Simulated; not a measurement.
# SmPt, r2SCAN0: a self-consistent calculation at fixed positions

Program: an electronic-structure code (development build), plane waves with its own PAW datasets. The cell is a known structure type with other elements put in, at an estimated volume. It was generated, and needn't be a real material.

## Input

Lengths are in Å, energies in eV and positions fractional. Keys for the starting density, mixing and convergence are left out.

```yaml
crystal:
  lattice:
    - [3.605033, 0.0, 0.0]
    - [0.0, 3.605033, 0.0]
    - [0.0, 0.0, 3.605033]
  atoms:
    - { symbol: Sm, position: [0.5, 0.5, 0.5], spin: 5.0 }
    - { symbol: Pt, position: [0.0, 0.0, 0.0] }
kpoints:
  mp_grid: { grid: [5, 5, 5], shift: [0, 0, 0] }
magnetization:
  spin_polarized: true
scf:
  occupations: { method: fermi_dirac }
hamiltonian:
  pseudopotentials: { kind: paw }
  xc: r2scan0
basis:
  ecutwfc: 500
```

## Result

- Free energy: -20791.0591 eV per cell, -10395.5296 eV per atom (its zero depends on the PAW datasets)
- Energy extrapolated to zero smearing: -20791.0583 eV per cell
- Valence electrons: 34
- k-points at the start of the run: 10
- Spin: collinear
- Total spin moment of the cell: about 6.0 μB

Electrons near each atom are the smooth valence density's integral over a sphere (radii in Å: Sm 1.40, Pt 1.40). The spheres may overlap, only waves up to 11 Å⁻¹ are summed, and the values aren't ionic charges. The spin moments are the program's own, from other spheres that don't overlap.

| Atom | Electrons | Spin moment, μB |
|---|---|---|
| Sm 1 | 13.86 | 5.89 |
| Pt 2 | 17.03 | -0.09 |

Long-wave Fourier components of the smooth valence density, as the integral over the cell of the density times exp(-iG·r), in electrons:

| h k l | d, Å | Re | Im |
|---|---|---|---|
| 0 0 1 | 3.605 | 2.45 | 0.00 |
| 0 1 0 | 3.605 | 2.45 | 0.00 |
| 1 0 0 | 3.605 | 2.44 | 0.00 |
| 0 1 1 | 2.549 | 16.7 | 0.00 |
| 0 1 -1 | 2.549 | 16.7 | 0.00 |
| 1 0 1 | 2.549 | 16.6 | 0.00 |
| 1 0 -1 | 2.549 | 16.6 | 0.00 |
| 1 1 0 | 2.549 | 16.6 | 0.00 |
| 1 -1 0 | 2.549 | 16.6 | 0.00 |
| 1 1 1 | 2.081 | 1.11 | 0.00 |
| 1 1 -1 | 2.081 | 1.11 | 0.00 |
| 1 -1 1 | 2.081 | 1.11 | 0.00 |
| 1 -1 -1 | 2.081 | 1.11 | 0.00 |
| 0 0 2 | 1.802 | 9.50 | 0.00 |

This state isn't known to be the ground state. A hybrid can settle in a wrong state on a partly filled d or f shell, so these values are doubtful.
